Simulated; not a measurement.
# TlS2Na, r2SCAN: a self-consistent calculation at fixed positions

Program: an electronic-structure code (development build), plane waves with its own PAW datasets. The cell is a known structure type with other elements put in, at an estimated volume. It was generated, and needn't be a real material.

## Input

Lengths are in Å, energies in eV and positions fractional. Keys for the starting density, mixing and convergence are left out.

```yaml
crystal:
  lattice:
    - [1.811802, 3.138132, 0.0]
    - [-1.811802, 3.138132, 0.0]
    - [0.0, -2.092084, 7.587984]
  atoms:
    - { symbol: Tl, position: [0.0, 0.0, 0.0] }
    - { symbol: S, position: [0.61, 0.61, 0.83] }
    - { symbol: Na, position: [0.83, 0.83, 0.49] }
    - { symbol: S, position: [0.4, 0.4, 0.2] }
kpoints:
  mp_grid: { grid: [6, 6, 3], shift: [0.0, 0.0, 0.0] }
magnetization:
  spin_polarized: false
scf:
  occupations: { method: fermi_dirac, width: 0.0466 }
  lower_state_search: "off"
hamiltonian:
  pseudopotentials: { kind: paw }
  xc: r2scan
basis:
  ecutwfc: 500
```

## Result

- Free energy: -14760.1361 eV per cell, -3690.0340 eV per atom (its zero depends on the PAW datasets)
- Energy extrapolated to zero smearing: -14760.1361 eV per cell
- Valence electrons: 34
- k-points at the start of the run: 34
- Spin: not polarised

Electrons near each atom are the smooth valence density's integral over a sphere (radii in Å: Tl 1.40, S 1.32, Na 1.40). The spheres may overlap, only waves up to 11 Å⁻¹ are summed, and the values aren't ionic charges.

| Atom | Electrons |
|---|---|
| Tl 1 | 11.53 |
| S 2 | 5.54 |
| Na 3 | 8.16 |
| S 4 | 5.43 |

Long-wave Fourier components of the smooth valence density, as its integral over the cell times exp(-iG·r), in electrons:

| h k l | d, Å | Re | Im |
|---|---|---|---|
| 0 0 1 | 7.588 | 7.46 | -0.98 |
| 0 0 2 | 3.794 | 10.5 | 1.87 |
| 1 0 0 | 3.109 | 5.88 | 6.08 |
| 0 1 0 | 3.109 | 5.88 | 6.08 |
| 1 1 -1 | 3.109 | 5.88 | -6.08 |
| 1 0 -1 | 3.025 | 4.79 | -5.56 |
| 1 1 0 | 3.025 | 4.79 | 5.56 |
| 0 1 -1 | 3.025 | 4.79 | -5.56 |
| 1 0 1 | 2.748 | -0.35 | -5.33 |
| 1 1 -2 | 2.748 | -0.35 | 5.33 |
| 0 1 1 | 2.748 | -0.35 | -5.33 |
| 1 0 -2 | 2.584 | 13.3 | 5.66 |
| 1 1 1 | 2.584 | 13.3 | -5.66 |
| 0 1 -2 | 2.584 | 13.3 | 5.66 |

This state isn't known to be the ground state.
